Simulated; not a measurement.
# Se4Lu4S4GaInCd, PBE: a self-consistent calculation at fixed positions

Program: an electronic-structure code (development build), plane waves with its own PAW datasets. The cell is a stack of two films. It was generated, and needn't be a real material.

## Input

Lengths are in Å, energies in eV and positions fractional. Keys for the starting density, mixing and convergence are left out.

```yaml
crystal:
  lattice:
    - [4.008766, 0.072956, 0.061782]
    - [1.941201, -3.436736, -0.007854]
    - [0.41425, 0.299974, 26.504644]
  atoms:
    - { symbol: Se, position: [0.13002, 0.951776, 0.095595] }
    - { symbol: Se, position: [0.491689, 0.268387, 0.215006] }
    - { symbol: Se, position: [0.79582, 0.616913, 0.339789] }
    - { symbol: Se, position: [0.163389, 0.94609, 0.461068] }
    - { symbol: Lu, position: [0.488472, 0.264359, 0.032518] }
    - { symbol: Lu, position: [0.80233, 0.583849, 0.156346] }
    - { symbol: Lu, position: [0.103593, 0.961568, 0.277321] }
    - { symbol: Lu, position: [0.491976, 0.291385, 0.399375] }
    - { symbol: S, position: [0.221449, 0.318902, 0.57731] }
    - { symbol: S, position: [0.586149, 0.670812, 0.94541] }
    - { symbol: Ga, position: [0.574253, 0.68989, 0.550799] }
    - { symbol: In, position: [0.560172, 0.718796, 0.802558] }
    - { symbol: Cd, position: [0.233014, 0.334259, 0.669715] }
    - { symbol: S, position: [0.896591, 0.024982, 0.861003] }
    - { symbol: S, position: [0.563069, 0.693345, 0.715369] }
kpoints:
  mp_grid: { grid: [5, 5, 1], shift: [0.5, 0.5, 0.0] }
magnetization:
  spin_polarized: false
scf:
  occupations: { method: fermi_dirac }
  lower_state_search: "off"
hamiltonian:
  pseudopotentials: { kind: paw }
  xc: pbe
basis:
  ecutwfc: 420
```

## Result

- Free energy: -102062.4636 eV per cell, -6804.1642 eV per atom (its zero depends on the PAW datasets)
- Energy extrapolated to zero smearing: -102062.3565 eV per cell
- Valence electrons: 234
- k-points at the start of the run: 13
- Spin: not polarised

Electrons near each atom are the smooth valence density's integral over a sphere (radii in Å: Se 1.40, Lu 1.40, S 1.32, Ga 1.40, In 1.40, Cd 1.40). The spheres may overlap, only waves up to 11 Å⁻¹ are summed, and the values aren't ionic charges.

| Atom | Electrons |
|---|---|
| Se 1 | 15.23 |
| Se 2 | 15.26 |
| Se 3 | 15.26 |
| Se 4 | 15.04 |
| Lu 5 | 22.68 |
| Lu 6 | 22.96 |
| Lu 7 | 22.90 |
| Lu 8 | 22.89 |
| S 9 | 5.41 |
| S 10 | 4.98 |
| Ga 11 | 11.94 |
| In 12 | 11.40 |
| Cd 13 | 18.73 |
| S 14 | 5.01 |
| S 15 | 5.42 |

Long-wave Fourier components of the smooth valence density, as its integral over the cell times exp(-iG·r), in electrons:

| h k l | d, Å | Re | Im |
|---|---|---|---|
| 0 0 1 | 26.490 | -8.32 | -57.9 |
| 0 0 2 | 13.245 | -12.5 | -14.6 |
| 0 0 3 | 8.830 | 8.82 | -23.7 |
| 0 0 4 | 6.623 | -7.99 | -2.77 |
| 0 0 5 | 5.298 | 8.09 | -17.2 |
| 0 0 6 | 4.415 | 9.65 | -10.8 |
| 0 0 7 | 3.784 | 18.3 | 15.0 |
| 1 0 0 | 3.524 | -28.2 | -9.45 |
| 1 0 1 | 3.511 | 9.15 | 4.36 |
| 1 0 -1 | 3.477 | -13.0 | 29.5 |
| 0 1 0 | 3.471 | -5.60 | -11.8 |
| 0 1 -1 | 3.451 | 7.30 | 8.15 |
| 1 0 2 | 3.438 | -32.3 | -14.1 |
| 0 1 1 | 3.432 | -4.16 | -12.9 |

This state isn't known to be the ground state.
